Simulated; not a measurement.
# As8Pt2, PBE: a self-consistent calculation at fixed positions

Program: an electronic-structure code (development build), plane waves with its own PAW datasets. The cell is a known structure type with other elements put in, then strained and with its atoms displaced. It was generated, and needn't be a real material.

## Input

Lengths are in Å, energies in eV and positions fractional. Keys for the starting density, mixing and convergence are left out.

```yaml
crystal:
  lattice:
    - [6.066441, 0.004119, -0.027353]
    - [0.004119, 6.044696, 0.002622]
    - [-0.024538, 0.002352, 5.43127]
  atoms:
    - { symbol: As, position: [0.198096, 0.653244, 0.270677] }
    - { symbol: As, position: [0.348873, 0.182401, 0.225629] }
    - { symbol: As, position: [0.815208, 0.354164, 0.253154] }
    - { symbol: As, position: [0.701896, 0.808926, 0.238713] }
    - { symbol: As, position: [0.174767, 0.352763, 0.723247] }
    - { symbol: As, position: [0.357177, 0.844669, 0.711904] }
    - { symbol: As, position: [0.812845, 0.659237, 0.748038] }
    - { symbol: As, position: [0.681875, 0.217221, 0.679193] }
    - { symbol: Pt, position: [0.012906, 0.013223, 0.976126] }
    - { symbol: Pt, position: [0.493754, 0.470229, 0.025126] }
kpoints:
  mp_grid: { grid: [3, 3, 4], shift: [0.5, 0.5, 0.5] }
magnetization:
  spin_polarized: false
scf:
  occupations: { method: fermi_dirac }
  lower_state_search: "off"
hamiltonian:
  pseudopotentials: { kind: paw }
  xc: pbe
basis:
  ecutwfc: 420
```

## Result

- Free energy: -63893.3705 eV per cell, -6389.3371 eV per atom (its zero depends on the PAW datasets)
- Energy extrapolated to zero smearing: -63893.2825 eV per cell
- Valence electrons: 156
- k-points at the start of the run: 18
- Spin: not polarised

Electrons near each atom are the smooth valence density's integral over a sphere (radii in Å: As 1.40, Pt 1.40). The spheres may overlap, only waves up to 11 Å⁻¹ are summed, and the values aren't ionic charges.

| Atom | Electrons |
|---|---|
| As 1 | 13.83 |
| As 2 | 14.15 |
| As 3 | 14.02 |
| As 4 | 13.83 |
| As 5 | 13.84 |
| As 6 | 13.72 |
| As 7 | 13.83 |
| As 8 | 13.86 |
| Pt 9 | 16.91 |
| Pt 10 | 17.39 |

Long-wave Fourier components of the smooth valence density, as its integral over the cell times exp(-iG·r), in electrons:

| h k l | d, Å | Re | Im |
|---|---|---|---|
| 1 0 0 | 6.066 | -4.79 | 1.72 |
| 0 1 0 | 6.045 | -10.1 | -5.01 |
| 0 0 1 | 5.431 | 20.0 | -1.65 |
| 1 1 0 | 4.285 | 5.94 | -1.22 |
| 1 -1 0 | 4.279 | 8.16 | -5.27 |
| 1 0 -1 | 4.065 | 0.77 | -6.08 |
| 0 1 1 | 4.042 | 1.60 | 2.68 |
| 0 1 -1 | 4.038 | 0.34 | -5.53 |
| 1 0 1 | 4.028 | 1.34 | 2.38 |
| 1 1 -1 | 3.373 | 10.4 | 0.18 |
| 1 -1 -1 | 3.373 | 34.4 | -1.42 |
| 1 1 1 | 3.355 | 24.1 | -0.99 |
| 1 -1 1 | 3.350 | 30.6 | -5.89 |
| 2 0 0 | 3.033 | -26.4 | 5.31 |

This state isn't known to be the ground state.
